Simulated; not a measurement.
# La2Fe2O6, r2SCAN: a self-consistent calculation at fixed positions

Program: an electronic-structure code (development build), plane waves with its own PAW datasets. The cell matches entry 1561808 of the Crystallography Open Database, at 1.010 times its volume per atom.

## Input

Lengths are in Å, energies in eV and positions fractional. Keys for the starting density, mixing and convergence are left out.

```yaml
crystal:
  lattice:
    - [2.823556, 1.630179, 4.575844]
    - [-2.823556, 1.630179, 4.575844]
    - [0.0, -3.260359, 4.575844]
  atoms:
    - { symbol: La, position: [0.25, 0.25, 0.25] }
    - { symbol: La, position: [0.75, 0.75, 0.75] }
    - { symbol: Fe, position: [0.0, 0.0, 0.0] }
    - { symbol: Fe, position: [0.5, 0.5, 0.5] }
    - { symbol: O, position: [0.30786, 0.19204, 0.75] }
    - { symbol: O, position: [0.75, 0.30786, 0.19204] }
    - { symbol: O, position: [0.19204, 0.75, 0.30786] }
    - { symbol: O, position: [0.69214, 0.80796, 0.25] }
    - { symbol: O, position: [0.25, 0.69214, 0.80796] }
    - { symbol: O, position: [0.80796, 0.25, 0.69214] }
kpoints:
  mp_grid: { grid: [4, 4, 4], shift: [0.0, 0.0, 0.0] }
magnetization:
  spin_polarized: false
scf:
  occupations: { method: fermi_dirac, width: 0.1047 }
  lower_state_search: "off"
hamiltonian:
  pseudopotentials: { kind: paw }
  xc: r2scan
basis:
  ecutwfc: 500
```

## Result

- Free energy: -24921.1581 eV per cell, -2492.1158 eV per atom (its zero depends on the PAW datasets)
- Energy extrapolated to zero smearing: -24920.9590 eV per cell
- Valence electrons: 90
- k-points at the start of the run: 14
- Spin: not polarised

Electrons near each atom are the smooth valence density's integral over a sphere (radii in Å: La 1.40, Fe 1.40, O 0.95). The spheres may overlap, only waves up to 11 Å⁻¹ are summed, and the values aren't ionic charges.

| Atom | Electrons |
|---|---|
| La 1 | 8.05 |
| La 2 | 8.05 |
| Fe 3 | 16.04 |
| Fe 4 | 16.04 |
| O 5 | 5.67 |
| O 6 | 5.67 |
| O 7 | 5.67 |
| O 8 | 5.67 |
| O 9 | 5.67 |
| O 10 | 5.67 |

Long-wave Fourier components of the smooth valence density, as the integral over the cell of the density times exp(-iG·r), in electrons:

| h k l | d, Å | Re | Im |
|---|---|---|---|
| 1 1 1 | 4.576 | 0.02 | 0.00 |
| 0 1 1 | 3.983 | 23.0 | 0.00 |
| 1 0 1 | 3.983 | 23.0 | 0.00 |
| 1 1 0 | 3.983 | 23.0 | 0.00 |
| 1 0 -1 | 2.824 | 19.2 | 0.00 |
| 1 -1 0 | 2.824 | 19.2 | 0.00 |
| 0 1 -1 | 2.824 | 19.2 | 0.00 |
| 1 1 2 | 2.809 | 21.3 | 0.00 |
| 1 2 1 | 2.809 | 21.3 | 0.00 |
| 2 1 1 | 2.809 | 21.3 | 0.00 |
| 0 1 2 | 2.403 | -10.5 | 0.00 |
| 0 2 1 | 2.403 | 10.4 | 0.00 |
| 1 0 2 | 2.403 | 10.4 | 0.00 |
| 1 2 0 | 2.403 | -10.5 | 0.00 |

This state isn't known to be the ground state. Spin polarisation was switched off, and a magnetic state may lie much lower.
